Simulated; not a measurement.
# SeBi2O2, a composed functional: a self-consistent calculation at fixed positions

Program: an electronic-structure code (development build), plane waves with its own PAW datasets. The cell matches entry 1541953 of the Crystallography Open Database, at 1.020 times its volume per atom.

## Input

Lengths are in Å, energies in eV and positions fractional. Keys for the starting density, mixing and convergence are left out.

```yaml
crystal:
  lattice:
    - [0.0, 3.917122, 0.0]
    - [3.917122, 0.0, 0.0]
    - [1.958561, 1.958561, -6.147496]
  atoms:
    - { symbol: Se, position: [0.0, 0.0, 0.0] }
    - { symbol: Bi, position: [0.353, 0.353, 0.294] }
    - { symbol: Bi, position: [0.647, 0.647, 0.706] }
    - { symbol: O, position: [0.5, 0.0, 0.0] }
    - { symbol: O, position: [0.0, 0.5, 0.0] }
kpoints:
  mp_grid: { grid: [5, 5, 3], shift: [0.5, 0.5, 0.0] }
magnetization:
  spin_polarized: false
scf:
  occupations: { method: fermi_dirac }
  lower_state_search: "off"
hamiltonian:
  pseudopotentials: { kind: paw }
  xc: { exchange: slater, correlation: lda }
basis:
  ecutwfc: 420
```

## Result

- Free energy: -30660.3774 eV per cell, -6132.0755 eV per atom (its zero depends on the PAW datasets)
- Energy extrapolated to zero smearing: -30660.3420 eV per cell
- Valence electrons: 58
- k-points at the start of the run: 24
- Spin: not polarised

Electrons near each atom are the smooth valence density's integral over a sphere (radii in Å: Se 1.40, Bi 1.40, O 0.95). The spheres may overlap, only waves up to 11 Å⁻¹ are summed, and the values aren't ionic charges.

| Atom | Electrons |
|---|---|
| Se 1 | 15.60 |
| Bi 2 | 12.63 |
| Bi 3 | 12.63 |
| O 4 | 5.67 |
| O 5 | 5.67 |

Long-wave Fourier components of the smooth valence density, as its integral over the cell times exp(-iG·r), in electrons:

| h k l | d, Å | Re | Im |
|---|---|---|---|
| 0 0 1 | 6.147 | 18.5 | 0.00 |
| 0 1 0 | 3.732 | 0.65 | 0.00 |
| 0 1 1 | 3.732 | 0.66 | 0.00 |
| 1 0 0 | 3.732 | 0.65 | 0.00 |
| 1 0 1 | 3.732 | 0.66 | 0.00 |
| 0 0 2 | 3.074 | 6.00 | 0.00 |
| 0 1 2 | 2.832 | 24.0 | 0.00 |
| 0 1 -1 | 2.832 | 24.0 | 0.00 |
| 1 0 2 | 2.832 | 24.0 | 0.00 |
| 1 0 -1 | 2.832 | 24.0 | 0.00 |
| 1 1 1 | 2.770 | 16.2 | 0.00 |
| 1 -1 0 | 2.770 | 16.2 | 0.00 |
| 1 1 0 | 2.525 | -1.60 | 0.00 |
| 1 1 2 | 2.525 | -1.60 | 0.00 |

This state isn't known to be the ground state.
